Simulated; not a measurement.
# O3GaSr, r2SCAN: a self-consistent calculation at fixed positions

Program: an electronic-structure code (development build), plane waves with its own PAW datasets. The cell is a known structure type with other elements put in, then strained and with its atoms displaced. It was generated, and needn't be a real material.

## Input

Lengths are in Å, energies in eV and positions fractional. Keys for the starting density, mixing and convergence are left out.

```yaml
crystal:
  lattice:
    - [3.867244, -0.016962, 0.080206]
    - [-0.016962, 3.848022, -0.097098]
    - [0.080206, -0.097098, 3.821054]
  atoms:
    - { symbol: O, position: [0.502885, 0.996737, 0.990186] }
    - { symbol: O, position: [0.992565, 0.499728, 0.058242] }
    - { symbol: O, position: [0.026962, 0.007515, 0.492883] }
    - { symbol: Ga, position: [0.038442, 0.062684, 0.996915] }
    - { symbol: Sr, position: [0.445001, 0.462845, 0.49442] }
kpoints:
  mp_grid: { grid: [5, 5, 5], shift: [0.5, 0.5, 0.5] }
magnetization:
  spin_polarized: false
scf:
  occupations: { method: methfessel_paxton, width: 0.0598 }
  lower_state_search: "off"
hamiltonian:
  pseudopotentials: { kind: paw }
  xc: r2scan
basis:
  ecutwfc: 500
```

## Result

- Free energy: -9052.8377 eV per cell, -1810.5675 eV per atom (its zero depends on the PAW datasets)
- Energy extrapolated to zero smearing: -9052.8370 eV per cell
- Valence electrons: 41
- k-points at the start of the run: 63
- Spin: not polarised

Electrons near each atom are the smooth valence density's integral over a sphere (radii in Å: O 0.95, Ga 1.40, Sr 1.40). The spheres may overlap, only waves up to 11 Å⁻¹ are summed, and the values aren't ionic charges.

| Atom | Electrons |
|---|---|
| O 1 | 5.72 |
| O 2 | 5.79 |
| O 3 | 5.72 |
| Ga 4 | 13.85 |
| Sr 5 | 8.14 |

Long-wave Fourier components of the smooth valence density, as its integral over the cell times exp(-iG·r), in electrons:

| h k l | d, Å | Re | Im |
|---|---|---|---|
| 1 0 0 | 3.865 | 9.15 | -4.99 |
| 0 1 0 | 3.844 | 8.53 | -5.40 |
| 0 0 1 | 3.815 | 8.84 | -1.76 |
| 0 1 -1 | 2.779 | 8.05 | -4.00 |
| 1 0 1 | 2.773 | 7.88 | -1.34 |
| 1 -1 0 | 2.735 | 8.29 | 1.23 |
| 1 1 0 | 2.716 | 5.91 | -3.99 |
| 1 0 -1 | 2.660 | 7.52 | 1.91 |
| 0 1 1 | 2.642 | 7.66 | -0.21 |
| 1 -1 1 | 2.295 | -6.11 | 2.21 |
| 1 1 -1 | 2.219 | -6.54 | -6.45 |
| 1 1 1 | 2.206 | -6.37 | -4.57 |
| 1 -1 -1 | 2.157 | -5.18 | 0.32 |
| 2 0 0 | 1.932 | 16.1 | -2.66 |

This state isn't known to be the ground state.
